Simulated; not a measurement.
# PaO2, PBE0 with spin-orbit coupling: a self-consistent calculation at fixed positions

Program: an electronic-structure code (development build), plane waves with its own PAW datasets. The cell matches entry 9009026 of the Crystallography Open Database, at 1.018 times its volume per atom.

## Input

Lengths are in Å, energies in eV and positions fractional. Keys for the starting density, mixing and convergence are left out.

```yaml
crystal:
  lattice:
    - [0.0, 2.769018, 2.769018]
    - [2.769018, 0.0, 2.769018]
    - [2.769018, 2.769018, 0.0]
  atoms:
    - { symbol: Pa, position: [0.0, 0.0, 0.0] }
    - { symbol: O, position: [0.25, 0.25, 0.25] }
    - { symbol: O, position: [0.75, 0.75, 0.75] }
kpoints:
  mp_grid: { grid: [3, 3, 3], shift: [0, 0, 0] }
magnetization:
  noncollinear: true
  spin_orbit: true
scf:
  occupations: { method: fermi_dirac }
hamiltonian:
  pseudopotentials: { kind: paw_fr }
  xc: pbe0
basis:
  ecutwfc: 420
```

## Result

The hybrid ran on the mesh above. Its free energy and density were then corrected to a 6×6×6 mesh, by adding the change that a PBE run showed between the two meshes.

- Free energy: -14821.0258 eV per cell, -4940.3419 eV per atom (its zero depends on the PAW datasets)
- Valence electrons: 25
- k-points at the start of the run: 4
- Spin: spinor wavefunctions, with every site's spin moment under 0.01 μB

Electrons near each atom are the smooth valence density's integral over a sphere (radii in Å: Pa 1.40, O 0.95). The spheres may overlap, only waves up to 11 Å⁻¹ are summed, and the values aren't ionic charges.

| Atom | Electrons |
|---|---|
| Pa 1 | 9.59 |
| O 2 | 5.76 |
| O 3 | 5.76 |

Long-wave Fourier components of the smooth valence density, as its integral over the cell times exp(-iG·r), in electrons:

| h k l | d, Å | Re | Im |
|---|---|---|---|
| 0 0 1 | 3.197 | 5.20 | 0.00 |
| 0 1 0 | 3.197 | 5.20 | 0.00 |
| 1 0 0 | 3.197 | 5.20 | 0.00 |
| 1 1 1 | 3.197 | 5.20 | 0.00 |
| 0 1 1 | 2.769 | -4.55 | 0.00 |
| 1 0 1 | 2.769 | -4.55 | 0.00 |
| 1 1 0 | 2.769 | -4.55 | 0.00 |
| 0 1 -1 | 1.958 | 7.48 | 0.00 |
| 1 0 -1 | 1.958 | 7.48 | 0.00 |
| 1 1 2 | 1.958 | 7.48 | 0.00 |
| 1 2 1 | 1.958 | 7.48 | 0.00 |
| 1 -1 0 | 1.958 | 7.48 | 0.00 |
| 2 1 1 | 1.958 | 7.48 | 0.00 |
| 0 1 2 | 1.670 | 0.69 | 0.00 |

A later search on this cell and these settings reached a state 201 meV per atom lower, so the state above isn't the ground state.
